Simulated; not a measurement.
# Sn2P2O6H2, a composed functional: a self-consistent calculation at fixed positions

Program: an electronic-structure code (development build), plane waves with its own PAW datasets. The cell is strained, with displaced atoms. It was generated, and needn't be a real material.

## Input

Lengths are in Å, energies in eV and positions fractional. Keys for the starting density, mixing and convergence are left out.

```yaml
crystal:
  lattice:
    - [4.634387, -0.018193, 3.985467]
    - [3.520689, -6.103707, 0.017207]
    - [2.37664, 0.0008, -3.971698]
  atoms:
    - { symbol: Sn, position: [0.75033, 0.268994, 0.803338] }
    - { symbol: Sn, position: [0.049067, 0.727981, 0.564002] }
    - { symbol: P, position: [0.3925, 0.243821, 0.266146] }
    - { symbol: P, position: [0.596493, 0.749535, 0.026797] }
    - { symbol: O, position: [0.599803, 0.154421, 0.214782] }
    - { symbol: O, position: [0.738006, 0.851356, 0.831333] }
    - { symbol: O, position: [0.153027, 0.42838, 0.984892] }
    - { symbol: O, position: [0.571018, 0.564279, 0.910275] }
    - { symbol: O, position: [0.43901, 0.369021, 0.505925] }
    - { symbol: O, position: [0.807021, 0.603703, 0.413986] }
    - { symbol: H, position: [0.278443, 0.124848, 0.393888] }
    - { symbol: H, position: [0.405554, 0.839234, 0.021702] }
kpoints:
  mp_grid: { grid: [4, 3, 4], shift: [0.5, 0.0, 0.0] }
magnetization:
  spin_polarized: false
scf:
  occupations: { method: gaussian, width: 0.0106 }
  lower_state_search: "off"
hamiltonian:
  pseudopotentials: { kind: paw }
  xc: { exchange: r2scan, correlation: pbesol }
total_charge: 1
basis:
  ecutwfc: 500
```

## Result

- Free energy: -17072.6393 eV per cell, -1422.7199 eV per atom (its zero depends on the PAW datasets)
- Energy extrapolated to zero smearing: -17072.6391 eV per cell
- Valence electrons: 75
- k-points at the start of the run: 24
- Spin: not polarised

Electrons near each atom are the smooth valence density's integral over a sphere (radii in Å: Sn 1.40, P 1.39, O 0.95, H 0.66). The spheres may overlap, only waves up to 11 Å⁻¹ are summed, and the values aren't ionic charges.

| Atom | Electrons |
|---|---|
| Sn 1 | 12.12 |
| Sn 2 | 11.87 |
| P 3 | 9.50 |
| P 4 | 7.45 |
| O 5 | 6.25 |
| O 6 | 5.82 |
| O 7 | 5.81 |
| O 8 | 5.86 |
| O 9 | 5.91 |
| O 10 | 5.68 |
| H 11 | 0.81 |
| H 12 | 1.07 |

Long-wave Fourier components of the smooth valence density, as its integral over the cell times exp(-iG·r), in electrons:

| h k l | d, Å | Re | Im |
|---|---|---|---|
| 0 1 0 | 6.095 | -13.9 | -0.99 |
| 1 1 0 | 5.413 | -0.27 | 17.4 |
| 1 0 0 | 5.387 | -5.38 | 16.0 |
| 0 1 1 | 4.273 | -2.69 | -10.2 |
| 0 0 1 | 4.271 | 0.19 | 10.0 |
| 1 0 -1 | 3.976 | 0.02 | -0.18 |
| 1 2 0 | 3.378 | 1.89 | -7.61 |
| 1 1 1 | 3.370 | 0.56 | -0.72 |
| 1 -1 0 | 3.359 | -1.60 | -9.64 |
| 1 1 -1 | 3.335 | -1.85 | -21.3 |
| 1 -1 -1 | 3.325 | 3.78 | 22.6 |
| 0 2 0 | 3.047 | -15.4 | 0.00 |
| 0 2 1 | 3.035 | -3.58 | -2.01 |
| 0 1 -1 | 3.033 | 4.25 | -3.19 |

This state isn't known to be the ground state.
